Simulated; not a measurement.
# W3Al6, PBE: a self-consistent calculation at fixed positions

Program: an electronic-structure code (development build), plane waves with its own PAW datasets. The cell is a slab in vacuum. It was generated, and needn't be a real material.

## Input

Lengths are in Å, energies in eV and positions fractional. Keys for the starting density, mixing and convergence are left out.

```yaml
crystal:
  lattice:
    - [5.000031, 0.0, 0.0]
    - [0.181545, 6.869996, 0.0]
    - [0.0, 0.0, 15.047175]
  atoms:
    - { symbol: W, position: [0.048353, 0.165835, 0.238614] }
    - { symbol: W, position: [0.322023, 0.877809, 0.105439] }
    - { symbol: W, position: [0.52017, 0.49328, 0.243231] }
    - { symbol: Al, position: [0.063996, 0.171801, 0.074536] }
    - { symbol: Al, position: [0.761706, 0.852486, 0.001844] }
    - { symbol: Al, position: [0.576867, 0.534855, 0.069503] }
    - { symbol: Al, position: [0.544041, 0.147605, 0.153672] }
    - { symbol: Al, position: [0.781547, 0.782143, 0.206497] }
    - { symbol: Al, position: [0.058911, 0.521842, 0.16833] }
kpoints:
  mp_grid: { grid: [4, 3, 1], shift: [0.5, 0.5, 0.0] }
magnetization:
  spin_polarized: false
scf:
  occupations: { method: fermi_dirac }
  lower_state_search: "off"
hamiltonian:
  pseudopotentials: { kind: paw }
  xc: pbe
basis:
  ecutwfc: 420
```

## Result

- Free energy: -34366.6408 eV per cell, -3818.5156 eV per atom (its zero depends on the PAW datasets)
- Energy extrapolated to zero smearing: -34366.4739 eV per cell
- Valence electrons: 60
- k-points at the start of the run: 6
- Spin: not polarised

Electrons near each atom are the smooth valence density's integral over a sphere (radii in Å: W 1.40, Al 1.40). The spheres may overlap, only waves up to 11 Å⁻¹ are summed, and the values aren't ionic charges.

| Atom | Electrons |
|---|---|
| W 1 | 12.17 |
| W 2 | 12.45 |
| W 3 | 12.25 |
| Al 4 | 2.32 |
| Al 5 | 1.84 |
| Al 6 | 2.08 |
| Al 7 | 2.48 |
| Al 8 | 2.30 |
| Al 9 | 2.36 |

Long-wave Fourier components of the smooth valence density, as its integral over the cell times exp(-iG·r), in electrons:

| h k l | d, Å | Re | Im |
|---|---|---|---|
| 0 0 1 | 15.047 | 23.9 | -45.5 |
| 0 0 2 | 7.524 | -20.7 | -24.3 |
| 0 1 0 | 6.870 | 2.58 | -1.54 |
| 0 1 1 | 6.250 | 1.45 | 7.25 |
| 0 1 -1 | 6.250 | 12.1 | 4.55 |
| 0 1 2 | 5.073 | 13.0 | 4.65 |
| 0 1 -2 | 5.073 | 3.23 | 18.0 |
| 0 0 3 | 5.016 | -10.8 | 8.92 |
| 1 0 0 | 4.998 | -4.81 | -8.53 |
| 1 0 1 | 4.743 | -9.59 | -2.87 |
| 1 0 -1 | 4.743 | 2.85 | -8.71 |
| 1 0 2 | 4.163 | -9.07 | 3.43 |
| 1 0 -2 | 4.163 | 7.15 | -3.83 |
| 1 1 0 | 4.093 | 12.0 | -18.6 |

This state isn't known to be the ground state.
